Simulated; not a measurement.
# V2F6, r2SCAN: a self-consistent calculation at fixed positions

Program: an electronic-structure code (development build), plane waves with its own PAW datasets. The cell is a known structure type with other elements put in, at an estimated volume. It was generated, and needn't be a real material.

## Input

Lengths are in Å, energies in eV and positions fractional. Keys for the starting density, mixing and convergence are left out.

```yaml
crystal:
  lattice:
    - [0.0, 3.81700948, 3.81700948]
    - [3.81700948, 0.0, 3.81700948]
    - [3.81700948, 3.81700948, 0.0]
  atoms:
    - { symbol: V, position: [0.0, 0.0, 0.0], spin: 2.0 }
    - { symbol: V, position: [0.5, 0.5, 0.5], spin: 2.0 }
    - { symbol: F, position: [0.75, 0.25, 0.25] }
    - { symbol: F, position: [0.25, 0.75, 0.75] }
    - { symbol: F, position: [0.25, 0.75, 0.25] }
    - { symbol: F, position: [0.75, 0.25, 0.75] }
    - { symbol: F, position: [0.25, 0.25, 0.75] }
    - { symbol: F, position: [0.75, 0.75, 0.25] }
kpoints:
  mp_grid: { grid: [4, 4, 4], shift: [0.0, 0.0, 0.0] }
magnetization:
  spin_polarized: true
scf:
  occupations: { method: fermi_dirac, width: 0.0163 }
hamiltonian:
  pseudopotentials: { kind: paw }
  xc: r2scan
basis:
  ecutwfc: 500
```

## Result

- Free energy: -10701.3051 eV per cell, -1337.6631 eV per atom (its zero depends on the PAW datasets)
- Energy extrapolated to zero smearing: -10701.3050 eV per cell
- Valence electrons: 68
- k-points at the start of the run: 36 (the crystal's symmetry wasn't imposed)
- Spin: collinear
- Total spin moment of the cell: about 4.0 μB

Electrons near each atom are the smooth valence density's integral over a sphere (radii in Å: V 1.40, F 0.96). The spheres may overlap, only waves up to 11 Å⁻¹ are summed, and the values aren't ionic charges. The spin moments are the program's own, from other spheres that don't overlap.

| Atom | Electrons | Spin moment, μB |
|---|---|---|
| V 1 | 13.10 | 1.52 |
| V 2 | 13.10 | 1.52 |
| F 3 | 6.80 | 0.02 |
| F 4 | 6.80 | 0.02 |
| F 5 | 6.80 | 0.02 |
| F 6 | 6.80 | 0.02 |
| F 7 | 6.80 | 0.02 |
| F 8 | 6.80 | 0.02 |

Long-wave Fourier components of the smooth valence density, as the integral over the cell of the density times exp(-iG·r), in electrons:

| h k l | d, Å | Re | Im |
|---|---|---|---|
| 0 1 0 | 4.407 | -0.02 | 0.00 |
| 0 1 1 | 3.817 | 30.8 | 0.00 |
| 1 0 1 | 3.817 | 30.8 | 0.00 |
| 1 1 0 | 3.817 | 30.8 | 0.00 |
| 1 2 1 | 2.699 | 4.76 | 0.00 |
| 2 1 1 | 2.699 | 4.76 | 0.00 |
| 0 1 -1 | 2.699 | 4.85 | 0.00 |
| 1 0 -1 | 2.699 | 4.88 | 0.00 |
| 1 1 2 | 2.699 | 4.76 | 0.00 |
| 1 -1 0 | 2.699 | 4.84 | 0.00 |
| 0 2 1 | 2.302 | -0.10 | 0.00 |
| 1 0 2 | 2.302 | 0.07 | 0.00 |
| 1 2 0 | 2.302 | -0.10 | 0.00 |
| 1 2 2 | 2.302 | -0.07 | 0.00 |

This state isn't known to be the ground state.
